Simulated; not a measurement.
# Se8Re4, a composed functional: a self-consistent calculation at fixed positions

Program: an electronic-structure code (development build), plane waves with its own PAW datasets. The cell matches entry 1539953 of the Crystallography Open Database, at 1.012 times its volume per atom.

## Input

Lengths are in Å, energies in eV and positions fractional. Keys for the starting density, mixing and convergence are left out.

```yaml
crystal:
  lattice:
    - [6.74272809, 0.0, 0.0]
    - [-3.20737399, 5.80058344, 0.0]
    - [-0.2145304, -2.1033376, 6.41537044]
  atoms:
    - { symbol: Se, position: [0.36, 0.4875, 0.2228] }
    - { symbol: Se, position: [0.64, 0.5125, 0.7772] }
    - { symbol: Re, position: [0.302, 0.3038, 0.4937] }
    - { symbol: Re, position: [0.698, 0.6962, 0.5063] }
    - { symbol: Se, position: [0.362, 0.983, 0.222] }
    - { symbol: Se, position: [0.638, 0.017, 0.778] }
    - { symbol: Se, position: [0.1221, 0.9893, 0.7089] }
    - { symbol: Se, position: [0.8779, 0.0107, 0.2911] }
    - { symbol: Se, position: [0.1221, 0.4893, 0.7089] }
    - { symbol: Se, position: [0.8779, 0.5107, 0.2911] }
    - { symbol: Re, position: [0.3027, 0.7474, 0.4943] }
    - { symbol: Re, position: [0.6973, 0.2526, 0.5057] }
kpoints:
  mp_grid: { grid: [3, 3, 3], shift: [0.0, 0.0, 0.0] }
magnetization:
  spin_polarized: false
scf:
  occupations: { method: fermi_dirac }
  lower_state_search: "off"
hamiltonian:
  pseudopotentials: { kind: paw }
  xc:
    exchange: { pbe: { weight: 1.0, kappa: 0.592, mu: 0.1352 } }
    correlation: lda
basis:
  ecutwfc: 420
```

## Result

- Free energy: -86986.6003 eV per cell, -7248.8834 eV per atom (its zero depends on the PAW datasets)
- Energy extrapolated to zero smearing: -86986.5940 eV per cell
- Valence electrons: 188
- k-points at the start of the run: 14
- Spin: not polarised

Electrons near each atom are the smooth valence density's integral over a sphere (radii in Å: Se 1.40, Re 1.40). The spheres may overlap, only waves up to 11 Å⁻¹ are summed, and the values aren't ionic charges.

| Atom | Electrons |
|---|---|
| Se 1 | 15.42 |
| Se 2 | 15.42 |
| Re 3 | 13.95 |
| Re 4 | 13.95 |
| Se 5 | 15.12 |
| Se 6 | 15.12 |
| Se 7 | 15.10 |
| Se 8 | 15.10 |
| Se 9 | 15.34 |
| Se 10 | 15.34 |
| Re 11 | 13.89 |
| Re 12 | 13.89 |

Long-wave Fourier components of the smooth valence density, as its integral over the cell times exp(-iG·r), in electrons:

| h k l | d, Å | Re | Im |
|---|---|---|---|
| 0 0 1 | 6.415 | -56.5 | 0.00 |
| 1 0 0 | 5.799 | -11.7 | 0.00 |
| 1 -1 0 | 5.700 | 0.74 | 0.00 |
| 0 1 0 | 5.512 | -8.60 | 0.00 |
| 0 1 -1 | 5.026 | 7.72 | 0.00 |
| 1 0 -1 | 4.762 | 5.16 | 0.00 |
| 1 -1 1 | 4.594 | -0.51 | 0.00 |
| 1 -1 -1 | 3.992 | -2.50 | 0.00 |
| 1 0 1 | 3.954 | -6.85 | 0.00 |
| 0 1 1 | 3.656 | 7.66 | 0.00 |
| 2 -1 0 | 3.369 | 7.07 | 0.00 |
| 1 1 -1 | 3.310 | -3.13 | 0.00 |
| 1 1 0 | 3.253 | 3.36 | 0.00 |
| 0 1 -2 | 3.247 | -6.42 | 0.00 |

This state isn't known to be the ground state.
